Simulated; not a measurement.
# S10Sn6, a composed functional: a self-consistent calculation at fixed positions

Program: an electronic-structure code (development build), plane waves with its own PAW datasets. The cell is a known structure type with other elements put in, at an estimated volume. It was generated, and needn't be a real material.

## Input

Lengths are in Å, energies in eV and positions fractional. Keys for the starting density, mixing and convergence are left out.

```yaml
crystal:
  lattice:
    - [4.052824, 7.019693, 0.0]
    - [-4.052824, 7.019693, 0.0]
    - [0.0, 0.0, 5.649897]
  atoms:
    - { symbol: S, position: [0.33333, 0.33334, 0.0] }
    - { symbol: S, position: [0.66666, 0.66667, 0.5] }
    - { symbol: S, position: [0.66667, 0.66666, 0.0] }
    - { symbol: S, position: [0.33334, 0.33333, 0.5] }
    - { symbol: S, position: [0.23459, 0.76541, 0.25] }
    - { symbol: S, position: [0.23459, 0.0, 0.75] }
    - { symbol: S, position: [0.0, 0.23459, 0.25] }
    - { symbol: S, position: [0.76541, 0.23459, 0.75] }
    - { symbol: S, position: [0.76541, 0.0, 0.25] }
    - { symbol: S, position: [0.0, 0.76541, 0.75] }
    - { symbol: Sn, position: [0.59779, 0.40221, 0.25] }
    - { symbol: Sn, position: [0.59779, 0.0, 0.75] }
    - { symbol: Sn, position: [0.0, 0.59779, 0.25] }
    - { symbol: Sn, position: [0.40221, 0.59779, 0.75] }
    - { symbol: Sn, position: [0.40221, 0.0, 0.25] }
    - { symbol: Sn, position: [0.0, 0.40221, 0.75] }
kpoints:
  mp_grid: { grid: [3, 3, 3], shift: [0.0, 0.0, 0.0] }
magnetization:
  spin_polarized: false
scf:
  occupations: { method: fermi_dirac }
  lower_state_search: "off"
hamiltonian:
  pseudopotentials: { kind: paw }
  xc:
    exchange: { pbe: { weight: 1.0, kappa: 0.804, mu: 0.1627 } }
    correlation: pbesol
basis:
  ecutwfc: 420
```

## Result

- Free energy: -44840.4986 eV per cell, -2802.5312 eV per atom (its zero depends on the PAW datasets)
- Energy extrapolated to zero smearing: -44840.3150 eV per cell
- Valence electrons: 144
- k-points at the start of the run: 6
- Spin: not polarised

Electrons near each atom are the smooth valence density's integral over a sphere (radii in Å: S 1.32, Sn 1.40). The spheres may overlap, only waves up to 11 Å⁻¹ are summed, and the values aren't ionic charges.

| Atom | Electrons |
|---|---|
| S 1 | 5.25 |
| S 2 | 5.25 |
| S 3 | 5.25 |
| S 4 | 5.25 |
| S 5 | 5.09 |
| S 6 | 5.09 |
| S 7 | 5.09 |
| S 8 | 5.09 |
| S 9 | 5.09 |
| S 10 | 5.09 |
| Sn 11 | 12.04 |
| Sn 12 | 12.04 |
| Sn 13 | 12.04 |
| Sn 14 | 12.04 |
| Sn 15 | 12.04 |
| Sn 16 | 12.04 |

Long-wave Fourier components of the smooth valence density, as its integral over the cell times exp(-iG·r), in electrons:

| h k l | d, Å | Re | Im |
|---|---|---|---|
| 0 1 0 | 7.020 | -13.5 | 0.00 |
| 1 0 0 | 7.020 | -13.5 | 0.00 |
| 1 1 0 | 7.020 | -13.5 | 0.00 |
| 1 -1 0 | 4.053 | -16.7 | 0.00 |
| 1 2 0 | 4.053 | -16.7 | 0.00 |
| 2 1 0 | 4.053 | -16.7 | 0.00 |
| 0 2 0 | 3.510 | 17.6 | 0.00 |
| 2 0 0 | 3.510 | 17.6 | 0.00 |
| 2 2 0 | 3.510 | 17.6 | 0.00 |
| 1 -1 1 | 3.293 | -25.5 | 0.00 |
| 1 -1 -1 | 3.293 | 25.5 | 0.00 |
| 1 2 1 | 3.293 | -25.5 | 0.00 |
| 1 2 -1 | 3.293 | 25.5 | 0.00 |
| 2 1 1 | 3.293 | 25.5 | 0.00 |

This state isn't known to be the ground state.
